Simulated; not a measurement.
# Tl2F6Sn, r2SCAN: a self-consistent calculation at fixed positions

Program: an electronic-structure code (development build), plane waves with its own PAW datasets. The cell is a known structure type with other elements put in, then strained and with its atoms displaced. It was generated, and needn't be a real material.

## Input

Lengths are in Å, energies in eV and positions fractional. Keys for the starting density, mixing and convergence are left out.

```yaml
crystal:
  lattice:
    - [5.444261, -0.004882, 0.000925]
    - [-2.726358, 4.721059, 0.000332]
    - [0.000761, 0.000755, 4.476975]
  atoms:
    - { symbol: Tl, position: [0.332752, 0.65692, 0.705958] }
    - { symbol: Tl, position: [0.66231, 0.346373, 0.310785] }
    - { symbol: F, position: [0.136585, 0.820468, 0.206492] }
    - { symbol: F, position: [0.162713, 0.280663, 0.214446] }
    - { symbol: F, position: [0.707055, 0.849221, 0.18117] }
    - { symbol: F, position: [0.862421, 0.148229, 0.781414] }
    - { symbol: F, position: [0.29891, 0.138439, 0.786545] }
    - { symbol: F, position: [0.850469, 0.706322, 0.772027] }
    - { symbol: Sn, position: [0.009866, 0.995275, 0.999722] }
kpoints:
  mp_grid: { grid: [4, 4, 4], shift: [0.0, 0.0, 0.0] }
magnetization:
  spin_polarized: false
scf:
  occupations: { method: fermi_dirac, width: 0.0362 }
  lower_state_search: "off"
hamiltonian:
  pseudopotentials: { kind: paw }
  xc: r2scan
basis:
  ecutwfc: 500
```

## Result

- Free energy: -33808.3398 eV per cell, -3756.4822 eV per atom (its zero depends on the PAW datasets)
- Energy extrapolated to zero smearing: -33808.3398 eV per cell
- Valence electrons: 82
- k-points at the start of the run: 36
- Spin: not polarised

Electrons near each atom are the smooth valence density's integral over a sphere (radii in Å: Tl 1.40, F 0.96, Sn 1.40). The spheres may overlap, only waves up to 11 Å⁻¹ are summed, and the values aren't ionic charges.

| Atom | Electrons |
|---|---|
| Tl 1 | 11.20 |
| Tl 2 | 11.21 |
| F 3 | 6.97 |
| F 4 | 7.02 |
| F 5 | 7.04 |
| F 6 | 6.96 |
| F 7 | 7.02 |
| F 8 | 6.98 |
| Sn 9 | 17.70 |

Long-wave Fourier components of the smooth valence density, as its integral over the cell times exp(-iG·r), in electrons:

| h k l | d, Å | Re | Im |
|---|---|---|---|
| 1 -1 0 | 4.720 | 14.4 | -1.93 |
| 0 1 0 | 4.719 | 11.2 | 1.25 |
| 1 0 0 | 4.712 | 12.5 | -0.98 |
| 0 0 1 | 4.477 | 13.6 | 0.98 |
| 0 1 1 | 3.248 | 9.72 | 2.87 |
| 1 -1 1 | 3.248 | 7.02 | 0.26 |
| 1 -1 -1 | 3.248 | 19.7 | 0.94 |
| 0 1 -1 | 3.247 | 19.1 | 0.73 |
| 1 0 1 | 3.246 | 17.6 | -0.53 |
| 1 0 -1 | 3.245 | 8.17 | -1.08 |
| 1 -2 0 | 2.726 | 11.1 | 1.59 |
| 2 -1 0 | 2.722 | 10.6 | -0.28 |
| 1 1 0 | 2.722 | 10.7 | 0.69 |
| 2 -2 0 | 2.360 | -11.3 | 0.39 |

This state isn't known to be the ground state.
